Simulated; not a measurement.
# Tl4In2, a composed functional: a self-consistent calculation at fixed positions

Program: an electronic-structure code (development build), plane waves with its own PAW datasets. The cell is a known structure type with other elements put in, at an estimated volume. It was generated, and needn't be a real material.

## Input

Lengths are in Å, energies in eV and positions fractional. Keys for the starting density, mixing and convergence are left out.

```yaml
crystal:
  lattice:
    - [2.528825, 4.38005, 0.0]
    - [-2.528825, 4.38005, 0.0]
    - [0.0, 0.0, 6.162976]
  atoms:
    - { symbol: Tl, position: [0.3333, 0.3334, 0.25] }
    - { symbol: Tl, position: [0.6666, 0.6667, 0.75] }
    - { symbol: Tl, position: [0.0, 0.0, 0.0] }
    - { symbol: Tl, position: [0.0, 0.0, 0.5] }
    - { symbol: In, position: [0.3333, 0.3334, 0.75] }
    - { symbol: In, position: [0.6666, 0.6667, 0.25] }
kpoints:
  mp_grid: { grid: [4, 4, 3], shift: [0.0, 0.0, 0.5] }
magnetization:
  spin_polarized: false
scf:
  occupations: { method: fermi_dirac }
  lower_state_search: "off"
hamiltonian:
  pseudopotentials: { kind: paw }
  xc:
    exchange: { pbe: { weight: 1.0, kappa: 0.697, mu: 0.1642 } }
    correlation: lyp
basis:
  ecutwfc: 420
```

## Result

- Free energy: -56422.2038 eV per cell, -9403.7006 eV per atom (its zero depends on the PAW datasets)
- Energy extrapolated to zero smearing: -56422.1184 eV per cell
- Valence electrons: 78
- k-points at the start of the run: 14
- Spin: not polarised

Electrons near each atom are the smooth valence density's integral over a sphere (radii in Å: Tl 1.40, In 1.40). The spheres may overlap, only waves up to 11 Å⁻¹ are summed, and the values aren't ionic charges.

| Atom | Electrons |
|---|---|
| Tl 1 | 11.46 |
| Tl 2 | 11.46 |
| Tl 3 | 11.40 |
| Tl 4 | 11.40 |
| In 5 | 11.56 |
| In 6 | 11.56 |

Long-wave Fourier components of the smooth valence density, as its integral over the cell times exp(-iG·r), in electrons:

| h k l | d, Å | Re | Im |
|---|---|---|---|
| 1 0 0 | 4.380 | -0.40 | -0.01 |
| 0 1 0 | 4.380 | -0.40 | 0.01 |
| 1 1 0 | 4.380 | -0.39 | 0.00 |
| 1 0 1 | 3.570 | 0.86 | 0.00 |
| 1 0 -1 | 3.570 | -0.86 | 0.00 |
| 0 1 1 | 3.570 | 0.86 | 0.00 |
| 0 1 -1 | 3.570 | -0.86 | 0.00 |
| 1 1 1 | 3.570 | -0.86 | 0.00 |
| 1 1 -1 | 3.570 | 0.86 | 0.00 |
| 0 0 2 | 3.082 | -15.4 | 0.00 |
| 1 -1 0 | 2.529 | 35.1 | 0.01 |
| 1 2 0 | 2.529 | 35.1 | -0.01 |
| 2 1 0 | 2.529 | 35.1 | 0.01 |
| 0 1 2 | 2.520 | 23.0 | 0.00 |

This state isn't known to be the ground state.
